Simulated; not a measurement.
# NSnCa3, a composed functional: a self-consistent calculation at fixed positions

Program: an electronic-structure code (development build), plane waves with its own PAW datasets. The cell matches entry 1527235 of the Crystallography Open Database, at 0.972 times its volume per atom.

## Input

Lengths are in Å, energies in eV and positions fractional. Keys for the starting density, mixing and convergence are left out.

```yaml
crystal:
  lattice:
    - [4.89882213, 0.0, 0.0]
    - [0.0, 4.89882213, 0.0]
    - [0.0, 0.0, 4.89882213]
  atoms:
    - { symbol: "N", position: [0.0, 0.0, 0.0] }
    - { symbol: Sn, position: [0.5, 0.5, 0.5] }
    - { symbol: Ca, position: [0.0, 0.5, 0.5] }
    - { symbol: Ca, position: [0.5, 0.0, 0.5] }
    - { symbol: Ca, position: [0.5, 0.5, 0.0] }
kpoints:
  mp_grid: { grid: [4, 4, 4], shift: [0.5, 0.5, 0.5] }
magnetization:
  spin_polarized: false
scf:
  occupations: { method: fermi_dirac }
hamiltonian:
  pseudopotentials: { kind: paw }
  xc: { exchange: r2scan, correlation: pbe }
basis:
  ecutwfc: 500
```

## Result

- Free energy: -11878.8999 eV per cell, -2375.7800 eV per atom (its zero depends on the PAW datasets)
- Energy extrapolated to zero smearing: -11878.8424 eV per cell
- Valence electrons: 49
- k-points at the start of the run: 4
- Spin: not polarised

Electrons near each atom are the smooth valence density's integral over a sphere (radii in Å: N 1.02, Sn 1.40, Ca 1.40). The spheres may overlap, only waves up to 11 Å⁻¹ are summed, and the values aren't ionic charges.

| Atom | Electrons |
|---|---|
| N 1 | 4.30 |
| Sn 2 | 13.33 |
| Ca 3 | 8.83 |
| Ca 4 | 8.83 |
| Ca 5 | 8.83 |

Long-wave Fourier components of the smooth valence density, as its integral over the cell times exp(-iG·r), in electrons:

| h k l | d, Å | Re | Im |
|---|---|---|---|
| 0 0 1 | 4.899 | -14.5 | 0.00 |
| 0 1 0 | 4.899 | -14.5 | 0.00 |
| 1 0 0 | 4.899 | -14.5 | 0.00 |
| 0 1 1 | 3.464 | 7.07 | 0.00 |
| 0 1 -1 | 3.464 | 7.07 | 0.00 |
| 1 0 1 | 3.464 | 7.07 | 0.00 |
| 1 0 -1 | 3.464 | 7.07 | 0.00 |
| 1 1 0 | 3.464 | 7.07 | 0.00 |
| 1 -1 0 | 3.464 | 7.07 | 0.00 |
| 1 1 1 | 2.828 | 11.5 | 0.00 |
| 1 1 -1 | 2.828 | 11.5 | 0.00 |
| 1 -1 1 | 2.828 | 11.5 | 0.00 |
| 1 -1 -1 | 2.828 | 11.5 | 0.00 |
| 0 0 2 | 2.449 | 23.1 | 0.00 |

This state isn't known to be the ground state.
